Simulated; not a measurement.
# SnTbMgPd, PBE: a self-consistent calculation at fixed positions

Program: an electronic-structure code (development build), plane waves with its own PAW datasets. The cell is a known structure type with other elements put in, then strained and with its atoms displaced. It was generated, and needn't be a real material.

## Input

Lengths are in Å, energies in eV and positions fractional. Keys for the starting density, mixing and convergence are left out.

```yaml
crystal:
  lattice:
    - [0.023539, 3.367512, 3.391584]
    - [3.34564, -0.010673, 3.425796]
    - [3.363707, 3.419791, -0.02874]
  atoms:
    - { symbol: Sn, position: [0.983328, 0.020148, 0.994841] }
    - { symbol: Tb, position: [0.698243, 0.708266, 0.821795] }
    - { symbol: Mg, position: [0.542245, 0.498353, 0.545078] }
    - { symbol: Pd, position: [0.20454, 0.241207, 0.24031] }
kpoints:
  mp_grid: { grid: [5, 5, 5], shift: [0.5, 0.5, 0.0] }
magnetization:
  spin_polarized: true
scf:
  occupations: { method: fermi_dirac }
hamiltonian:
  pseudopotentials: { kind: paw }
  xc: pbe
basis:
  ecutwfc: 420
```

## Result

- Free energy: -24865.3307 eV per cell, -6216.3327 eV per atom (its zero depends on the PAW datasets)
- Energy extrapolated to zero smearing: -24865.2354 eV per cell
- Valence electrons: 61
- k-points at the start of the run: 63
- Spin: collinear
- Total spin moment of the cell: about 5.8 μB

Electrons near each atom are the smooth valence density's integral over a sphere (radii in Å: Sn 1.40, Tb 1.40, Mg 1.40, Pd 1.40). The spheres may overlap, only waves up to 11 Å⁻¹ are summed, and the values aren't ionic charges. The spin moments are the program's own, from other spheres that don't overlap.

| Atom | Electrons | Spin moment, μB |
|---|---|---|
| Sn 1 | 12.53 | -0.02 |
| Tb 2 | 17.09 | 5.70 |
| Mg 3 | 9.25 | 0.00 |
| Pd 4 | 17.32 | 0.02 |

Long-wave Fourier components of the smooth valence density, as its integral over the cell times exp(-iG·r), in electrons:

| h k l | d, Å | Re | Im |
|---|---|---|---|
| 0 0 1 | 3.950 | 9.30 | 1.10 |
| 0 1 0 | 3.921 | -0.90 | -1.89 |
| 1 1 1 | 3.906 | -0.39 | 3.30 |
| 1 0 0 | 3.870 | 1.72 | 2.84 |
| 1 1 0 | 3.423 | -6.28 | -13.5 |
| 1 0 1 | 3.398 | -9.21 | -5.44 |
| 0 1 1 | 3.343 | -8.76 | -1.97 |
| 0 1 -1 | 2.434 | 29.4 | 7.02 |
| 1 1 2 | 2.398 | 28.2 | -3.07 |
| 1 2 1 | 2.393 | 28.9 | 3.82 |
| 2 1 1 | 2.390 | 26.4 | 6.29 |
| 1 0 -1 | 2.389 | 28.6 | 9.26 |
| 1 -1 0 | 2.369 | 30.5 | 2.43 |
| 1 1 -1 | 2.070 | -5.20 | -3.85 |

This state isn't known to be the ground state. An open f shell has many self-consistent states, and a run often ends in a higher one.
